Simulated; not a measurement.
# MnCO2, HSE06: a self-consistent calculation at fixed positions

Program: an electronic-structure code (development build), plane waves with its own PAW datasets. The cell is a known structure type with other elements put in, at an estimated volume. It was generated, and needn't be a real material.

## Input

Lengths are in Å, energies in eV and positions fractional. Keys for the starting density, mixing and convergence are left out.

```yaml
crystal:
  lattice:
    - [3.297745, 0.0, 0.0]
    - [-1.648872, 2.855937, 0.0]
    - [-1.648872, 0.951979, 4.696038]
  atoms:
    - { symbol: Mn, position: [0.0, 0.0, 0.0001], spin: 4.5 }
    - { symbol: C, position: [0.5, 0.5, 0.5] }
    - { symbol: O, position: [0.5855, 0.4145, 0.7565] }
    - { symbol: O, position: [0.4145, 0.5855, 0.2435] }
kpoints:
  mp_grid: { grid: [4, 4, 2], shift: [0, 0, 0] }
magnetization:
  spin_polarized: true
scf:
  occupations: { method: methfessel_paxton, width: 0.0128 }
hamiltonian:
  pseudopotentials: { kind: paw }
  xc: hse06
basis:
  ecutwfc: 420
```

## Result

The hybrid ran on the mesh above. Its free energy and density were then corrected to a 6×6×4 mesh, by adding the change that a PBE run showed between the two meshes.

- Free energy: -5277.7457 eV per cell, -1319.4364 eV per atom (its zero depends on the PAW datasets)
- Valence electrons: 31
- k-points at the start of the run: 14
- Spin: collinear
- Total spin moment of the cell: about 3.3 μB

Electrons near each atom are the smooth valence density's integral over a sphere (radii in Å: Mn 1.40, C 1.06, O 0.95). The spheres may overlap, only waves up to 11 Å⁻¹ are summed, and the values aren't ionic charges. The spin moments are the program's own, from other spheres that don't overlap.

| Atom | Electrons | Spin moment, μB |
|---|---|---|
| Mn 1 | 14.13 | 4.05 |
| C 2 | 5.74 | -0.24 |
| O 3 | 6.10 | -0.04 |
| O 4 | 6.10 | -0.04 |

Long-wave Fourier components of the smooth valence density, as its integral over the cell times exp(-iG·r), in electrons:

| h k l | d, Å | Re | Im |
|---|---|---|---|
| 0 0 1 | 4.696 | 9.94 | -0.01 |
| 0 1 0 | 2.799 | 0.78 | 0.00 |
| 1 0 0 | 2.799 | 0.78 | 0.00 |
| 1 -1 -1 | 2.799 | 0.76 | 0.01 |
| 0 1 1 | 2.647 | 15.3 | -0.01 |
| 1 0 -1 | 2.647 | 15.3 | 0.01 |
| 1 -1 0 | 2.647 | 15.3 | 0.00 |
| 0 0 2 | 2.348 | 3.20 | -0.01 |
| 0 1 -1 | 2.218 | 6.04 | 0.01 |
| 1 0 1 | 2.218 | 6.04 | -0.01 |
| 1 -1 -2 | 2.218 | 6.03 | 0.01 |
| 0 1 2 | 2.006 | 12.1 | -0.01 |
| 1 0 -2 | 2.006 | 12.1 | 0.01 |
| 1 -1 1 | 2.006 | 12.1 | 0.00 |

This state isn't known to be the ground state.
